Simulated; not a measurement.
# Ga4Mn11RhN4, LDA: a self-consistent calculation at fixed positions

Program: an electronic-structure code (development build), plane waves with its own PAW datasets. The cell is a crystal's, with a point defect. It was generated, and needn't be a real material.

## Input

Lengths are in Å, energies in eV and positions fractional. Keys for the starting density, mixing and convergence are left out.

```yaml
crystal:
  lattice:
    - [4.036872, 0.005407, -3.963753]
    - [0.034457, 8.024375, 0.023644]
    - [4.019864, 0.029051, 3.946746]
  atoms:
    - { symbol: Ga, position: [0.013354, 0.014839, 0.009796] }
    - { symbol: Ga, position: [0.012562, 0.511139, 0.003627] }
    - { symbol: Ga, position: [0.49504, 0.996176, 0.47485] }
    - { symbol: Ga, position: [0.516971, 0.492142, 0.505118] }
    - { symbol: Mn, position: [0.276608, 0.251641, 0.753571] }
    - { symbol: Mn, position: [0.257366, 0.745885, 0.769126] }
    - { symbol: Mn, position: [0.748584, 0.241389, 0.271973] }
    - { symbol: Mn, position: [0.747319, 0.765097, 0.256183] }
    - { symbol: Mn, position: [0.992454, 0.98088, 0.510023] }
    - { symbol: Mn, position: [0.983584, 0.496274, 0.495475] }
    - { symbol: Mn, position: [0.508411, 0.996944, 0.014078] }
    - { symbol: Mn, position: [0.515161, 0.493507, 0.997095] }
    - { symbol: Mn, position: [0.270315, 0.241498, 0.248625] }
    - { symbol: Mn, position: [0.274006, 0.738763, 0.236225] }
    - { symbol: Mn, position: [0.7717, 0.242446, 0.738543] }
    - { symbol: Rh, position: [0.772337, 0.751392, 0.760234] }
    - { symbol: "N", position: [0.994582, 0.242113, 0.515328] }
    - { symbol: "N", position: [0.992766, 0.736731, 0.505694] }
    - { symbol: "N", position: [0.518473, 0.248877, 0.006456] }
    - { symbol: "N", position: [0.499808, 0.741715, 0.002355] }
kpoints:
  mp_grid: { grid: [3, 3, 3], shift: [0.5, 0.5, 0.0] }
magnetization:
  spin_polarized: false
scf:
  occupations: { method: fermi_dirac }
  lower_state_search: "off"
hamiltonian:
  pseudopotentials: { kind: paw }
  xc: lda
basis:
  ecutwfc: 420
```

## Result

- Free energy: -64855.0851 eV per cell, -3242.7543 eV per atom (its zero depends on the PAW datasets)
- Energy extrapolated to zero smearing: -64854.5081 eV per cell
- Valence electrons: 254
- k-points at the start of the run: 14
- Spin: not polarised

Electrons near each atom are the smooth valence density's integral over a sphere (radii in Å: Ga 1.40, Mn 1.40, Rh 1.40, N 1.02). The spheres may overlap, only waves up to 11 Å⁻¹ are summed, and the values aren't ionic charges.

| Atom | Electrons |
|---|---|
| Ga 1 | 11.98 |
| Ga 2 | 11.96 |
| Ga 3 | 12.05 |
| Ga 4 | 11.98 |
| Mn 5 | 14.61 |
| Mn 6 | 14.74 |
| Mn 7 | 14.82 |
| Mn 8 | 14.76 |
| Mn 9 | 14.72 |
| Mn 10 | 14.78 |
| Mn 11 | 14.73 |
| Mn 12 | 14.77 |
| Mn 13 | 14.73 |
| Mn 14 | 14.90 |
| Mn 15 | 15.09 |
| Rh 16 | 16.65 |
| N 17 | 5.04 |
| N 18 | 5.08 |
| N 19 | 5.02 |
| N 20 | 5.14 |

Long-wave Fourier components of the smooth valence density, as its integral over the cell times exp(-iG·r), in electrons:

| h k l | d, Å | Re | Im |
|---|---|---|---|
| 0 1 0 | 8.024 | 1.70 | 2.07 |
| 1 0 0 | 5.657 | -3.03 | 5.42 |
| 0 0 1 | 5.632 | 0.92 | -1.17 |
| 0 1 1 | 4.632 | -1.14 | -0.28 |
| 1 1 0 | 4.627 | -0.47 | 3.34 |
| 1 -1 0 | 4.619 | 0.53 | -2.37 |
| 0 1 -1 | 4.588 | 0.76 | 7.91 |
| 1 0 1 | 4.028 | -23.4 | -0.47 |
| 0 2 0 | 4.012 | -23.2 | -1.75 |
| 1 0 -1 | 3.955 | -21.5 | -14.4 |
| 1 1 1 | 3.612 | -0.98 | 3.56 |
| 1 -1 1 | 3.588 | 3.11 | 7.09 |
| 1 -1 -1 | 3.556 | -2.05 | -1.62 |
| 1 1 -1 | 3.539 | 0.97 | -3.29 |

This state isn't known to be the ground state.
